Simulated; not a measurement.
# CsCdN3O6, PBE: a self-consistent calculation at fixed positions

Program: an electronic-structure code (development build), plane waves with its own PAW datasets. The cell is a slab in vacuum. It was generated, and needn't be a real material.

## Input

Lengths are in Å, energies in eV and positions fractional. Keys for the starting density, mixing and convergence are left out.

```yaml
crystal:
  lattice:
    - [5.62264, 0.0, 0.0]
    - [-0.073972, -5.597354, 0.0]
    - [0.0, 0.0, 19.695415]
  atoms:
    - { symbol: Cs, position: [0.013028, 0.992194, 0.60489539] }
    - { symbol: Cd, position: [0.505852, 0.496213, 0.46543484] }
    - { symbol: "N", position: [0.005339, 0.496293, 0.46664641] }
    - { symbol: "N", position: [0.507971, 0.489467, 0.60377292] }
    - { symbol: "N", position: [0.507297, 0.994357, 0.46545483] }
    - { symbol: O, position: [0.004368, 0.49943, 0.39510461] }
    - { symbol: O, position: [0.006221, 0.496743, 0.53878193] }
    - { symbol: O, position: [0.514103, 0.229023, 0.60358057] }
    - { symbol: O, position: [0.513307, 0.750751, 0.60478881] }
    - { symbol: O, position: [0.239258, 0.991304, 0.46625505] }
    - { symbol: O, position: [0.76639, 0.994986, 0.4684009] }
kpoints:
  mp_grid: { grid: [3, 3, 1], shift: [0.0, 0.5, 0.0] }
magnetization:
  spin_polarized: false
scf:
  occupations: { method: fermi_dirac }
hamiltonian:
  pseudopotentials: { kind: paw }
  xc: pbe
basis:
  ecutwfc: 420
efield:
  axis: 3
  dipole_correction: true
  amplitude: -0.061
```

## Result

- Free energy: -18457.6193 eV per cell, -1677.9654 eV per atom (its zero depends on the PAW datasets)
- Energy extrapolated to zero smearing: -18457.3156 eV per cell
- Valence electrons: 80
- k-points at the start of the run: 5
- Spin: not polarised

Electrons near each atom are the smooth valence density's integral over a sphere (radii in Å: Cs 1.40, Cd 1.40, N 1.02, O 0.95). The spheres may overlap, only waves up to 11 Å⁻¹ are summed, and the values aren't ionic charges.

| Atom | Electrons |
|---|---|
| Cs 1 | 6.69 |
| Cd 2 | 18.47 |
| N 3 | 4.99 |
| N 4 | 4.85 |
| N 5 | 4.77 |
| O 6 | 5.48 |
| O 7 | 5.53 |
| O 8 | 5.49 |
| O 9 | 5.48 |
| O 10 | 5.41 |
| O 11 | 5.47 |

Long-wave Fourier components of the smooth valence density, as its integral over the cell times exp(-iG·r), in electrons:

| h k l | d, Å | Re | Im |
|---|---|---|---|
| 0 0 1 | 19.695 | -71.4 | 4.56 |
| 0 0 2 | 9.848 | 49.6 | -4.08 |
| 0 0 3 | 6.565 | -23.9 | -3.19 |
| 1 0 0 | 5.622 | -14.6 | 0.94 |
| 0 1 0 | 5.597 | -14.6 | 0.05 |
| 1 0 1 | 5.406 | 13.2 | -4.88 |
| 1 0 -1 | 5.406 | 14.0 | 3.21 |
| 0 1 1 | 5.384 | 13.6 | 5.04 |
| 0 1 -1 | 5.384 | 13.7 | -5.06 |
| 0 0 4 | 4.924 | 3.99 | 14.8 |
| 1 0 2 | 4.883 | -10.2 | 5.32 |
| 1 0 -2 | 4.883 | -11.3 | -4.16 |
| 0 1 2 | 4.866 | -11.0 | -7.65 |
| 0 1 -2 | 4.866 | -11.0 | 7.50 |

This state isn't known to be the ground state.
